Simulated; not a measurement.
# F6INi, HSE06: a self-consistent calculation at fixed positions

Program: an electronic-structure code (development build), plane waves with its own PAW datasets. The cell is a known structure type with other elements put in, at an estimated volume. It was generated, and needn't be a real material.

## Input

Lengths are in Å, energies in eV and positions fractional. Keys for the starting density, mixing and convergence are left out.

```yaml
crystal:
  lattice:
    - [5.28428608, 0.0, 0.0]
    - [-2.56806726, 4.67515082, 0.0]
    - [0.06987204, -2.78811032, 4.99271589]
  atoms:
    - { symbol: F, position: [0.2508, 0.8537, 0.7367] }
    - { symbol: F, position: [0.7492, 0.1463, 0.2633] }
    - { symbol: F, position: [0.5758, 0.4399, 0.7232] }
    - { symbol: F, position: [0.4242, 0.5601, 0.2768] }
    - { symbol: F, position: [0.8644, 0.1243, 0.7376] }
    - { symbol: F, position: [0.1356, 0.8757, 0.2624] }
    - { symbol: I, position: [0.0, 0.0, 0.0] }
    - { symbol: Ni, position: [0.5, 0.0, 0.5] }
kpoints:
  mp_grid: { grid: [3, 3, 2], shift: [0, 0, 0] }
magnetization:
  spin_polarized: false
scf:
  occupations: { method: fermi_dirac }
hamiltonian:
  pseudopotentials: { kind: paw }
  xc: hse06
basis:
  ecutwfc: 420
```

## Result

The hybrid ran on the mesh above. Its free energy and density were then corrected to a 4×5×4 mesh, by adding the change that a PBE run showed between the two meshes.

- Free energy: -18196.4260 eV per cell, -2274.5532 eV per atom (its zero depends on the PAW datasets)
- Valence electrons: 77
- k-points at the start of the run: 10
- Spin: not polarised

Electrons near each atom are the smooth valence density's integral over a sphere (radii in Å: F 0.96, I 1.40, Ni 1.38). The spheres may overlap, only waves up to 11 Å⁻¹ are summed, and the values aren't ionic charges.

| Atom | Electrons |
|---|---|
| F 1 | 6.68 |
| F 2 | 6.68 |
| F 3 | 6.67 |
| F 4 | 6.67 |
| F 5 | 6.69 |
| F 6 | 6.69 |
| I 7 | 14.62 |
| Ni 8 | 17.65 |

Long-wave Fourier components of the smooth valence density, as its integral over the cell times exp(-iG·r), in electrons:

| h k l | d, Å | Re | Im |
|---|---|---|---|
| 0 0 1 | 4.993 | -6.83 | 0.00 |
| 1 0 0 | 4.486 | -5.88 | 0.00 |
| 1 -1 0 | 4.385 | -5.28 | 0.00 |
| 0 1 -1 | 4.373 | -5.69 | 0.00 |
| 0 1 0 | 4.082 | 31.4 | 0.00 |
| 1 -1 1 | 3.879 | 30.2 | 0.00 |
| 1 0 -1 | 3.846 | 30.0 | 0.00 |
| 1 0 1 | 2.988 | 21.9 | 0.00 |
| 1 -1 -1 | 2.914 | 18.6 | 0.00 |
| 0 1 -2 | 2.831 | 19.0 | 0.00 |
| 1 1 -1 | 2.697 | 11.9 | 0.00 |
| 1 -2 1 | 2.663 | 4.58 | 0.00 |
| 2 -1 0 | 2.641 | 5.00 | 0.00 |
| 0 1 1 | 2.599 | -0.63 | 0.00 |

This state isn't known to be the ground state.
